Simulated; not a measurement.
# O6B2Tl6, r2SCAN: a self-consistent calculation at fixed positions

Program: an electronic-structure code (development build), plane waves with its own PAW datasets. The cell is a slab in vacuum. It was generated, and needn't be a real material.

## Input

Lengths are in Å, energies in eV and positions fractional. Keys for the starting density, mixing and convergence are left out.

```yaml
crystal:
  lattice:
    - [3.88144, 0.0, 0.0]
    - [0.126541, -9.591523, 0.0]
    - [0.0, 0.0, 18.518664]
  atoms:
    - { symbol: O, position: [0.240832, 0.88636, 0.251943] }
    - { symbol: O, position: [0.774678, 0.358231, 0.188701] }
    - { symbol: O, position: [0.293007, 0.002957, 0.387662] }
    - { symbol: O, position: [0.767488, 0.620793, 0.191909] }
    - { symbol: O, position: [0.246924, 0.132929, 0.261812] }
    - { symbol: O, position: [0.761443, 0.514278, 0.065657] }
    - { symbol: B, position: [0.264591, 0.00577, 0.30646] }
    - { symbol: B, position: [0.768316, 0.494305, 0.150111] }
    - { symbol: Tl, position: [0.259426, 0.212702, 0.12963] }
    - { symbol: Tl, position: [0.749837, 0.829732, 0.419264] }
    - { symbol: Tl, position: [0.253324, 0.610627, 0.29622] }
    - { symbol: Tl, position: [0.776246, 0.30095, 0.317937] }
    - { symbol: Tl, position: [0.240855, 0.677566, 0.031177] }
    - { symbol: Tl, position: [0.782308, 0.867075, 0.158668] }
kpoints:
  mp_grid: { grid: [5, 2, 1], shift: [0.5, 0.0, 0.0] }
magnetization:
  spin_polarized: false
scf:
  occupations: { method: methfessel_paxton, width: 0.0747 }
  lower_state_search: "off"
hamiltonian:
  pseudopotentials: { kind: paw }
  xc: r2scan
basis:
  ecutwfc: 500
```

## Result

- Free energy: -72477.0522 eV per cell, -5176.9323 eV per atom (its zero depends on the PAW datasets)
- Energy extrapolated to zero smearing: -72477.0522 eV per cell
- Valence electrons: 120
- k-points at the start of the run: 6
- Spin: not polarised

Electrons near each atom are the smooth valence density's integral over a sphere (radii in Å: O 0.95, B 1.15, Tl 1.40). The spheres may overlap, only waves up to 11 Å⁻¹ are summed, and the values aren't ionic charges.

| Atom | Electrons |
|---|---|
| O 1 | 5.67 |
| O 2 | 5.72 |
| O 3 | 5.66 |
| O 4 | 5.75 |
| O 5 | 5.71 |
| O 6 | 5.62 |
| B 7 | 3.93 |
| B 8 | 4.00 |
| Tl 9 | 11.13 |
| Tl 10 | 11.12 |
| Tl 11 | 11.12 |
| Tl 12 | 11.14 |
| Tl 13 | 11.13 |
| Tl 14 | 11.16 |

Long-wave Fourier components of the smooth valence density, as its integral over the cell times exp(-iG·r), in electrons:

| h k l | d, Å | Re | Im |
|---|---|---|---|
| 0 0 1 | 18.519 | 13.6 | -86.9 |
| 0 1 0 | 9.591 | -1.19 | 13.8 |
| 0 0 2 | 9.259 | -24.3 | -8.03 |
| 0 1 1 | 8.517 | -13.2 | 0.14 |
| 0 1 -1 | 8.517 | -17.4 | 2.43 |
| 0 1 2 | 6.662 | -5.16 | 23.1 |
| 0 1 -2 | 6.662 | 1.06 | 4.28 |
| 0 0 3 | 6.173 | 4.15 | -9.32 |
| 0 1 3 | 5.191 | -1.03 | -1.30 |
| 0 1 -3 | 5.191 | -17.1 | 7.07 |
| 0 2 0 | 4.796 | -13.0 | 0.75 |
| 0 2 1 | 4.643 | -1.23 | -4.38 |
| 0 2 -1 | 4.643 | -6.83 | -19.7 |
| 0 0 4 | 4.630 | -6.37 | -3.79 |

This state isn't known to be the ground state.
